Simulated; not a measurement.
# ReVO6Ba2, r2SCAN: a self-consistent calculation at fixed positions

Program: an electronic-structure code (development build), plane waves with its own PAW datasets. The cell is a known structure type with other elements put in, at an estimated volume. It was generated, and needn't be a real material.

## Input

Lengths are in Å, energies in eV and positions fractional. Keys for the starting density, mixing and convergence are left out.

```yaml
crystal:
  lattice:
    - [0.0, 4.078762, 4.078762]
    - [4.078762, 0.0, 4.078762]
    - [4.078762, 4.078762, 0.0]
  atoms:
    - { symbol: Re, position: [0.0, 0.0, 0.0] }
    - { symbol: V, position: [0.5, 0.5, 0.5] }
    - { symbol: O, position: [0.75, 0.25, 0.25] }
    - { symbol: O, position: [0.25, 0.75, 0.25] }
    - { symbol: O, position: [0.25, 0.75, 0.75] }
    - { symbol: O, position: [0.75, 0.25, 0.75] }
    - { symbol: O, position: [0.25, 0.25, 0.75] }
    - { symbol: O, position: [0.75, 0.75, 0.25] }
    - { symbol: Ba, position: [0.25, 0.25, 0.25] }
    - { symbol: Ba, position: [0.75, 0.75, 0.75] }
kpoints:
  mp_grid: { grid: [4, 4, 4], shift: [0.0, 0.0, 0.0] }
magnetization:
  spin_polarized: false
scf:
  occupations: { method: fermi_dirac }
  lower_state_search: "off"
hamiltonian:
  pseudopotentials: { kind: paw }
  xc: r2scan
basis:
  ecutwfc: 500
```

## Result

- Free energy: -29148.4349 eV per cell, -2914.8435 eV per atom (its zero depends on the PAW datasets)
- Energy extrapolated to zero smearing: -29148.3521 eV per cell
- Valence electrons: 84
- k-points at the start of the run: 8
- Spin: not polarised

Electrons near each atom are the smooth valence density's integral over a sphere (radii in Å: Re 1.40, V 1.40, O 0.95, Ba 1.40). The spheres may overlap, only waves up to 11 Å⁻¹ are summed, and the values aren't ionic charges.

| Atom | Electrons |
|---|---|
| Re 1 | 13.89 |
| V 2 | 12.53 |
| O 3 | 5.71 |
| O 4 | 5.71 |
| O 5 | 5.71 |
| O 6 | 5.71 |
| O 7 | 5.71 |
| O 8 | 5.71 |
| Ba 9 | 7.40 |
| Ba 10 | 7.40 |

Long-wave Fourier components of the smooth valence density, as its integral over the cell times exp(-iG·r), in electrons:

| h k l | d, Å | Re | Im |
|---|---|---|---|
| 0 0 1 | 4.710 | 0.85 | 0.00 |
| 0 1 0 | 4.710 | 0.85 | 0.00 |
| 1 0 0 | 4.710 | 0.85 | 0.00 |
| 1 1 1 | 4.710 | 0.85 | 0.00 |
| 0 1 1 | 4.079 | 19.9 | 0.00 |
| 1 0 1 | 4.079 | 19.9 | 0.00 |
| 1 1 0 | 4.079 | 19.9 | 0.00 |
| 0 1 -1 | 2.884 | 13.2 | 0.00 |
| 1 0 -1 | 2.884 | 13.2 | 0.00 |
| 1 1 2 | 2.884 | 13.2 | 0.00 |
| 1 2 1 | 2.884 | 13.2 | 0.00 |
| 1 -1 0 | 2.884 | 13.2 | 0.00 |
| 2 1 1 | 2.884 | 13.2 | 0.00 |
| 0 1 2 | 2.460 | -0.61 | 0.00 |

This state isn't known to be the ground state.
